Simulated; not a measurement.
# NH3, a composed functional: a self-consistent calculation at fixed positions

Program: an electronic-structure code (development build), plane waves with its own PAW datasets. The system is an isolated atom, molecule or cluster in a periodic box.

## Input

Lengths are in Å, energies in eV and positions fractional. Keys for the starting density, mixing and convergence are left out.

```yaml
crystal:
  lattice:
    - [12.905784, 0.0, 0.0]
    - [0.0, 12.363896, 0.0]
    - [0.0, 0.0, 12.449395]
  atoms:
    - { symbol: "N", position: [0.497862965, 0.487022777, 0.537605907] }
    - { symbol: H, position: [0.437711819, 0.543104057, 0.532899008] }
    - { symbol: H, position: [0.562288181, 0.522080646, 0.546241872] }
    - { symbol: H, position: [0.496984854, 0.456895943, 0.453758128] }
kpoints:
  mp_grid: { grid: [1, 1, 1], shift: [0, 0, 0] }
magnetization:
  spin_polarized: false
scf:
  occupations: { method: fermi_dirac }
hamiltonian:
  pseudopotentials: { kind: paw }
  xc:
    exchange: hjs_pbesol
    correlation: pbesol
    exx: { coeff: 0.159, omega: 0.274 }
basis:
  ecutwfc: 420
```

## Result

- Free energy: -427.3654 eV per cell, -106.8413 eV per atom (its zero depends on the PAW datasets)
- Valence electrons: 8
- k-points at the start of the run: 1
- Spin: not polarised

Electrons near each atom are the smooth valence density's integral over a sphere (radii in Å: N 1.02, H 0.66). The spheres may overlap, only waves up to 11 Å⁻¹ are summed, and the values aren't ionic charges.

| Atom | Electrons |
|---|---|
| N 1 | 5.40 |
| H 2 | 0.92 |
| H 3 | 1.11 |
| H 4 | 0.81 |

Long-wave Fourier components of the smooth valence density, as its integral over the cell times exp(-iG·r), in electrons:

| h k l | d, Å | Re | Im |
|---|---|---|---|
| 1 0 0 | 12.906 | -7.70 | -0.10 |
| 0 0 1 | 12.449 | -7.54 | 1.45 |
| 0 1 0 | 12.364 | -7.69 | -0.37 |
| 1 0 1 | 8.960 | 7.26 | -1.29 |
| 1 0 -1 | 8.960 | 7.26 | 1.49 |
| 1 1 0 | 8.928 | 7.42 | 0.47 |
| 1 -1 0 | 8.928 | 7.38 | -0.29 |
| 0 1 1 | 8.773 | 7.27 | -1.06 |
| 0 1 -1 | 8.773 | 7.23 | 1.74 |
| 1 1 1 | 7.255 | -7.02 | 0.91 |
| 1 1 -1 | 7.255 | -6.97 | -1.78 |
| 1 -1 1 | 7.255 | -6.94 | 1.60 |
| 1 -1 -1 | 7.255 | -6.98 | -1.08 |
| 2 0 0 | 6.453 | 6.86 | 0.18 |

This state isn't known to be the ground state.
